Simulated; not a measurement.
# Be2B, a composed functional: a self-consistent calculation at fixed positions

Program: an electronic-structure code (development build), plane waves with its own PAW datasets. The cell is strained, with displaced atoms. It was generated, and needn't be a real material.

## Input

Lengths are in Å, energies in eV and positions fractional. Keys for the starting density, mixing and convergence are left out.

```yaml
crystal:
  lattice:
    - [-0.001004, 2.385679, 2.301016]
    - [2.409471, 0.057938, 2.242074]
    - [2.43629, 2.353556, 0.031119]
  atoms:
    - { symbol: Be, position: [0.257851, 0.245113, 0.261677] }
    - { symbol: Be, position: [0.75454, 0.752521, 0.729005] }
    - { symbol: B, position: [0.002713, 0.007188, 0.985582] }
kpoints:
  mp_grid: { grid: [7, 7, 7], shift: [0.0, 0.5, 0.0] }
magnetization:
  spin_polarized: false
scf:
  occupations: { method: fermi_dirac }
  lower_state_search: "off"
hamiltonian:
  pseudopotentials: { kind: paw }
  xc:
    exchange: { pbe: { weight: 1.0, kappa: 1.171, mu: 0.1715 } }
    correlation: pbesol
basis:
  ecutwfc: 420
```

## Result

- Free energy: -339.3985 eV per cell, -113.1328 eV per atom (its zero depends on the PAW datasets)
- Energy extrapolated to zero smearing: -339.3849 eV per cell
- Valence electrons: 7
- k-points at the start of the run: 172
- Spin: not polarised

Electrons near each atom are the smooth valence density's integral over a sphere (radii in Å: Be 1.31, B 1.15). The spheres may overlap, only waves up to 11 Å⁻¹ are summed, and the values aren't ionic charges.

| Atom | Electrons |
|---|---|
| Be 1 | 2.41 |
| Be 2 | 2.40 |
| B 3 | 3.00 |

Long-wave Fourier components of the smooth valence density, as its integral over the cell times exp(-iG·r), in electrons:

| h k l | d, Å | Re | Im |
|---|---|---|---|
| 1 0 0 | 2.736 | 1.22 | -0.02 |
| 1 1 1 | 2.733 | 1.34 | 0.04 |
| 0 0 1 | 2.682 | 1.05 | 0.11 |
| 0 1 0 | 2.642 | 1.15 | -0.06 |
| 0 1 1 | 2.423 | 0.37 | 0.02 |
| 1 0 1 | 2.339 | 0.39 | 0.08 |
| 1 1 0 | 2.255 | 0.41 | -0.04 |
| 1 1 2 | 1.692 | 0.07 | 0.02 |
| 1 -1 0 | 1.674 | 0.05 | 0.01 |
| 2 1 1 | 1.656 | 0.08 | 0.01 |
| 1 2 1 | 1.641 | 0.06 | 0.00 |
| 0 1 -1 | 1.592 | -0.03 | -0.01 |
| 1 -1 -1 | 1.453 | -0.04 | 0.00 |
| 1 2 2 | 1.451 | -0.02 | 0.00 |

This state isn't known to be the ground state.
